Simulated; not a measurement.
# AuHo, a composed functional: a self-consistent calculation at fixed positions

Program: an electronic-structure code (development build), plane waves with its own PAW datasets. The cell is a known structure type with other elements put in, at an estimated volume. It was generated, and needn't be a real material.

## Input

Lengths are in Å, energies in eV and positions fractional. Keys for the starting density, mixing and convergence are left out.

```yaml
crystal:
  lattice:
    - [3.646787, 0.0, 0.0]
    - [0.0, 3.646787, 0.0]
    - [0.0, 0.0, 3.646787]
  atoms:
    - { symbol: Au, position: [0.0, 0.0, 0.0] }
    - { symbol: Ho, position: [0.5, 0.5, 0.5] }
kpoints:
  mp_grid: { grid: [5, 5, 5], shift: [0.0, 0.0, 0.0] }
magnetization:
  spin_polarized: false
scf:
  occupations: { method: fermi_dirac }
  lower_state_search: "off"
hamiltonian:
  pseudopotentials: { kind: paw }
  xc: { exchange: { rpw86: 0.49, slater: 0.51 }, correlation: lda }
basis:
  ecutwfc: 420
```

## Result

- Free energy: -24366.5336 eV per cell, -12183.2668 eV per atom (its zero depends on the PAW datasets)
- Energy extrapolated to zero smearing: -24366.1815 eV per cell
- Valence electrons: 40
- k-points at the start of the run: 10
- Spin: not polarised

Electrons near each atom are the smooth valence density's integral over a sphere (radii in Å: Au 1.40, Ho 1.40). The spheres may overlap, only waves up to 11 Å⁻¹ are summed, and the values aren't ionic charges.

| Atom | Electrons |
|---|---|
| Au 1 | 17.90 |
| Ho 2 | 18.94 |

Long-wave Fourier components of the smooth valence density, as its integral over the cell times exp(-iG·r), in electrons:

| h k l | d, Å | Re | Im |
|---|---|---|---|
| 0 0 1 | 3.647 | -1.63 | 0.00 |
| 0 1 0 | 3.647 | -1.63 | 0.00 |
| 1 0 0 | 3.647 | -1.63 | 0.00 |
| 0 1 1 | 2.579 | 22.2 | 0.00 |
| 0 1 -1 | 2.579 | 22.2 | 0.00 |
| 1 0 1 | 2.579 | 22.2 | 0.00 |
| 1 0 -1 | 2.579 | 22.2 | 0.00 |
| 1 1 0 | 2.579 | 22.2 | 0.00 |
| 1 -1 0 | 2.579 | 22.2 | 0.00 |
| 1 1 1 | 2.106 | -2.50 | 0.00 |
| 1 1 -1 | 2.106 | -2.50 | 0.00 |
| 1 -1 1 | 2.106 | -2.50 | 0.00 |
| 1 -1 -1 | 2.106 | -2.50 | 0.00 |
| 0 0 2 | 1.823 | 14.3 | 0.00 |

This state isn't known to be the ground state.
